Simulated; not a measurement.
# F9Co3K3, PBE: a self-consistent calculation at fixed positions

Program: an electronic-structure code (development build), plane waves with its own PAW datasets. The cell is a known structure type with other elements put in, then strained and with its atoms displaced. It was generated, and needn't be a real material.

## Input

Lengths are in Å, energies in eV and positions fractional. Keys for the starting density, mixing and convergence are left out.

```yaml
crystal:
  lattice:
    - [2.873386, 4.928987, 0.005424]
    - [-2.90336, 4.946292, -0.011292]
    - [-2.873029, 1.650407, 7.05314]
  atoms:
    - { symbol: F, position: [0.703768, 0.013347, 0.69079] }
    - { symbol: F, position: [0.283148, 0.98551, 0.683524] }
    - { symbol: F, position: [0.705498, 0.60436, 0.674281] }
    - { symbol: F, position: [0.75875, 0.966476, 0.306526] }
    - { symbol: F, position: [0.299437, 0.977847, 0.33325] }
    - { symbol: F, position: [0.317227, 0.390356, 0.325554] }
    - { symbol: Co, position: [0.53367, 0.975065, 0.504941] }
    - { symbol: K, position: [0.983068, 0.01248, 0.000979] }
    - { symbol: F, position: [0.499216, 0.508413, 0.002767] }
    - { symbol: F, position: [0.997635, 0.484636, 0.014094] }
    - { symbol: F, position: [0.502006, 0.981444, 0.009195] }
    - { symbol: Co, position: [0.388785, 0.264089, 0.141708] }
    - { symbol: Co, position: [0.626199, 0.731786, 0.852381] }
    - { symbol: K, position: [0.2504, 0.529692, 0.66341] }
    - { symbol: K, position: [0.77015, 0.447788, 0.312916] }
kpoints:
  mp_grid: { grid: [4, 4, 3], shift: [0.0, 0.5, 0.5] }
magnetization:
  spin_polarized: false
scf:
  occupations: { method: fermi_dirac }
  lower_state_search: "off"
hamiltonian:
  pseudopotentials: { kind: paw }
  xc: pbe
basis:
  ecutwfc: 420
```

## Result

- Free energy: -27269.6758 eV per cell, -1817.9784 eV per atom (its zero depends on the PAW datasets)
- Energy extrapolated to zero smearing: -27269.4599 eV per cell
- Valence electrons: 141
- k-points at the start of the run: 24
- Spin: not polarised

Electrons near each atom are the smooth valence density's integral over a sphere (radii in Å: F 0.96, Co 1.39, K 1.40). The spheres may overlap, only waves up to 11 Å⁻¹ are summed, and the values aren't ionic charges.

| Atom | Electrons |
|---|---|
| F 1 | 6.76 |
| F 2 | 6.75 |
| F 3 | 6.86 |
| F 4 | 6.72 |
| F 5 | 6.73 |
| F 6 | 6.78 |
| Co 7 | 17.90 |
| K 8 | 7.83 |
| F 9 | 6.81 |
| F 10 | 6.73 |
| F 11 | 6.70 |
| Co 12 | 17.61 |
| Co 13 | 18.06 |
| K 14 | 7.83 |
| K 15 | 7.85 |

Long-wave Fourier components of the smooth valence density, as its integral over the cell times exp(-iG·r), in electrons:

| h k l | d, Å | Re | Im |
|---|---|---|---|
| 0 0 1 | 7.062 | 7.58 | -0.62 |
| 0 1 1 | 4.860 | -47.3 | -2.60 |
| 1 0 0 | 4.846 | -44.1 | 5.40 |
| 1 1 0 | 4.810 | -37.6 | 0.07 |
| 0 1 0 | 4.531 | 14.2 | 3.35 |
| 1 0 -1 | 4.494 | 18.6 | 1.66 |
| 1 1 1 | 4.473 | 24.1 | -2.56 |
| 1 0 1 | 3.634 | -9.03 | -1.55 |
| 0 1 2 | 3.626 | -8.94 | 1.77 |
| 1 1 -1 | 3.614 | -11.5 | 0.00 |
| 0 0 2 | 3.531 | 0.85 | -3.46 |
| 0 1 -1 | 3.241 | 12.3 | -3.88 |
| 1 0 -2 | 3.218 | 12.1 | -2.83 |
| 1 1 2 | 3.214 | 14.3 | 1.25 |

This state isn't known to be the ground state.
